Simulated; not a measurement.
# Ce3GaBr3, PBE: a self-consistent calculation at fixed positions

Program: an electronic-structure code (development build), plane waves with its own PAW datasets. The cell is a slab in vacuum. It was generated, and needn't be a real material.

## Input

Lengths are in Å, energies in eV and positions fractional. Keys for the starting density, mixing and convergence are left out.

```yaml
crystal:
  lattice:
    - [8.222125, 0.0, 0.0]
    - [-4.101914, 7.12328, 0.0]
    - [0.0, 0.0, 10.704808]
  atoms:
    - { symbol: Ce, position: [0.404376, 0.081169, 0.088864] }
    - { symbol: Ce, position: [0.400304, 0.590647, 0.086745] }
    - { symbol: Ce, position: [0.957681, 0.609788, 0.066042] }
    - { symbol: Ga, position: [0.257829, 0.744021, 0.250356] }
    - { symbol: Br, position: [0.757958, 0.259971, 0.238245] }
    - { symbol: Br, position: [0.268824, 0.265111, 0.224315] }
    - { symbol: Br, position: [0.724641, 0.733759, 0.221775] }
kpoints:
  mp_grid: { grid: [3, 3, 1], shift: [0.0, 0.0, 0.0] }
magnetization:
  spin_polarized: false
scf:
  occupations: { method: fermi_dirac }
  lower_state_search: "off"
hamiltonian:
  pseudopotentials: { kind: paw }
  xc: pbe
basis:
  ecutwfc: 420
```

## Result

- Free energy: -31861.0563 eV per cell, -4551.5795 eV per atom (its zero depends on the PAW datasets)
- Energy extrapolated to zero smearing: -31860.5118 eV per cell
- Valence electrons: 70
- k-points at the start of the run: 5
- Spin: not polarised

Electrons near each atom are the smooth valence density's integral over a sphere (radii in Å: Ce 1.40, Ga 1.40, Br 1.40). The spheres may overlap, only waves up to 11 Å⁻¹ are summed, and the values aren't ionic charges.

| Atom | Electrons |
|---|---|
| Ce 1 | 9.34 |
| Ce 2 | 9.42 |
| Ce 3 | 9.29 |
| Ga 4 | 11.97 |
| Br 5 | 6.04 |
| Br 6 | 6.17 |
| Br 7 | 6.10 |

Long-wave Fourier components of the smooth valence density, as its integral over the cell times exp(-iG·r), in electrons:

| h k l | d, Å | Re | Im |
|---|---|---|---|
| 0 0 1 | 10.705 | 31.0 | -48.2 |
| 1 0 0 | 7.125 | -8.53 | -14.8 |
| 0 1 0 | 7.123 | -9.26 | 12.9 |
| 1 -1 0 | 7.117 | -12.6 | -6.44 |
| 1 0 1 | 5.931 | -15.5 | -0.29 |
| 1 0 -1 | 5.931 | 5.76 | -12.3 |
| 0 1 1 | 5.930 | 2.25 | 9.89 |
| 0 1 -1 | 5.930 | -15.1 | 0.98 |
| 1 -1 1 | 5.927 | -5.65 | 2.44 |
| 1 -1 -1 | 5.927 | -2.17 | -15.2 |
| 0 0 2 | 5.352 | -13.6 | -26.2 |
| 1 0 2 | 4.279 | -4.53 | 9.53 |
| 1 0 -2 | 4.279 | 6.23 | -2.03 |
| 0 1 2 | 4.279 | 0.98 | 1.40 |

This state isn't known to be the ground state.
